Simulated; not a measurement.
# Sb2Ti6B, r2SCAN: a self-consistent calculation at fixed positions

Program: an electronic-structure code (development build), plane waves with its own PAW datasets. The cell is a known structure type with other elements put in, then strained and with its atoms displaced. It was generated, and needn't be a real material.

## Input

Lengths are in Å, energies in eV and positions fractional. Keys for the starting density, mixing and convergence are left out.

```yaml
crystal:
  lattice:
    - [3.63717, 6.277706, 0.079359]
    - [-3.544614, 6.224268, 0.124861]
    - [-0.02233, 0.05786, 3.604185]
  atoms:
    - { symbol: Sb, position: [0.323928, 0.339605, 0.454561] }
    - { symbol: Sb, position: [0.666509, 0.701852, 0.416298] }
    - { symbol: Ti, position: [0.573288, 0.434902, 0.022403] }
    - { symbol: Ti, position: [0.388386, 0.005208, 0.027264] }
    - { symbol: Ti, position: [0.003095, 0.566835, 0.126381] }
    - { symbol: Ti, position: [0.292989, 0.687627, 0.47655] }
    - { symbol: Ti, position: [0.751007, 0.019102, 0.527035] }
    - { symbol: Ti, position: [0.954176, 0.30489, 0.554607] }
    - { symbol: B, position: [0.040228, 0.972178, 0.987414] }
kpoints:
  mp_grid: { grid: [3, 3, 5], shift: [0.0, 0.5, 0.0] }
magnetization:
  spin_polarized: false
scf:
  occupations: { method: fermi_dirac, width: 0.0676 }
  lower_state_search: "off"
hamiltonian:
  pseudopotentials: { kind: paw }
  xc: r2scan
basis:
  ecutwfc: 500
```

## Result

- Free energy: -28179.4010 eV per cell, -3131.0446 eV per atom (its zero depends on the PAW datasets)
- Energy extrapolated to zero smearing: -28179.3500 eV per cell
- Valence electrons: 105
- k-points at the start of the run: 23
- Spin: not polarised

Electrons near each atom are the smooth valence density's integral over a sphere (radii in Å: Sb 1.40, Ti 1.40, B 1.15). The spheres may overlap, only waves up to 11 Å⁻¹ are summed, and the values aren't ionic charges.

| Atom | Electrons |
|---|---|
| Sb 1 | 13.70 |
| Sb 2 | 13.70 |
| Ti 3 | 10.95 |
| Ti 4 | 10.83 |
| Ti 5 | 11.26 |
| Ti 6 | 11.08 |
| Ti 7 | 10.68 |
| Ti 8 | 10.89 |
| B 9 | 2.34 |

Long-wave Fourier components of the smooth valence density, as its integral over the cell times exp(-iG·r), in electrons:

| h k l | d, Å | Re | Im |
|---|---|---|---|
| 1 0 0 | 6.267 | -9.43 | 0.00 |
| 1 1 0 | 6.248 | -9.07 | -0.03 |
| 0 1 0 | 6.186 | -14.2 | 0.21 |
| 2 1 0 | 3.627 | 1.11 | -1.40 |
| 0 0 1 | 3.603 | -18.8 | -13.6 |
| 1 -1 0 | 3.590 | 0.71 | 7.44 |
| 1 2 0 | 3.580 | 2.39 | 0.05 |
| 1 1 1 | 3.166 | 2.11 | 2.69 |
| 0 1 1 | 3.151 | 9.87 | 8.18 |
| 2 0 0 | 3.134 | -3.05 | 7.92 |
| 1 0 1 | 3.130 | -4.37 | -0.32 |
| 2 2 0 | 3.124 | 3.10 | 6.11 |
| 1 0 -1 | 3.116 | -0.77 | -5.98 |
| 0 2 0 | 3.093 | 3.75 | 0.64 |

This state isn't known to be the ground state.
